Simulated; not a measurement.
# As2F6, r2SCAN: a self-consistent calculation at fixed positions

Program: an electronic-structure code (development build), plane waves with its own PAW datasets. The cell is a known structure type with other elements put in, at an estimated volume. It was generated, and needn't be a real material.

## Input

Lengths are in Å, energies in eV and positions fractional. Keys for the starting density, mixing and convergence are left out.

```yaml
crystal:
  lattice:
    - [2.385412, 3.594984, 0.0]
    - [2.385412, -3.594984, 0.0]
    - [0.0, 0.0, -6.997208]
  atoms:
    - { symbol: As, position: [0.2138, 0.7862, 0.75] }
    - { symbol: As, position: [0.7862, 0.2138, 0.25] }
    - { symbol: F, position: [0.6004, 0.7056, 0.75] }
    - { symbol: F, position: [0.7056, 0.6004, 0.25] }
    - { symbol: F, position: [0.0338, 0.4458, 0.9315] }
    - { symbol: F, position: [0.0338, 0.4458, 0.5685] }
    - { symbol: F, position: [0.4458, 0.0338, 0.0685] }
    - { symbol: F, position: [0.4458, 0.0338, 0.4315] }
kpoints:
  mp_grid: { grid: [5, 5, 3], shift: [0.5, 0.5, 0.0] }
magnetization:
  spin_polarized: false
scf:
  occupations: { method: cold, width: 0.2681 }
  lower_state_search: "off"
hamiltonian:
  pseudopotentials: { kind: paw }
  xc: r2scan
basis:
  ecutwfc: 500
```

## Result

- Free energy: -14587.7168 eV per cell, -1823.4646 eV per atom (its zero depends on the PAW datasets)
- Energy extrapolated to zero smearing: -14587.7168 eV per cell
- Valence electrons: 72
- k-points at the start of the run: 18
- Spin: not polarised

Electrons near each atom are the smooth valence density's integral over a sphere (radii in Å: As 1.40, F 0.96). The spheres may overlap, only waves up to 11 Å⁻¹ are summed, and the values aren't ionic charges.

| Atom | Electrons |
|---|---|
| As 1 | 14.33 |
| As 2 | 14.33 |
| F 3 | 6.73 |
| F 4 | 6.73 |
| F 5 | 6.72 |
| F 6 | 6.72 |
| F 7 | 6.72 |
| F 8 | 6.72 |

Long-wave Fourier components of the smooth valence density, as the integral over the cell of the density times exp(-iG·r), in electrons:

| h k l | d, Å | Re | Im |
|---|---|---|---|
| 0 1 0 | 3.975 | -1.07 | 2.74 |
| 1 0 0 | 3.975 | -1.07 | 2.74 |
| 1 -1 0 | 3.595 | -30.0 | 0.00 |
| 0 0 2 | 3.499 | -17.7 | 0.00 |
| 0 1 1 | 3.456 | -22.1 | -6.16 |
| 0 1 -1 | 3.456 | 22.1 | 6.16 |
| 1 0 1 | 3.456 | 22.1 | 6.16 |
| 1 0 -1 | 3.456 | -22.1 | -6.16 |
| 1 -1 1 | 3.198 | -2.83 | 0.00 |
| 1 -1 -1 | 3.198 | 2.83 | 0.00 |
| 0 1 2 | 2.626 | 1.41 | -11.3 |
| 0 1 -2 | 2.626 | 1.41 | -11.3 |
| 1 0 2 | 2.626 | 1.41 | -11.3 |
| 1 0 -2 | 2.626 | 1.41 | -11.3 |

This state isn't known to be the ground state.
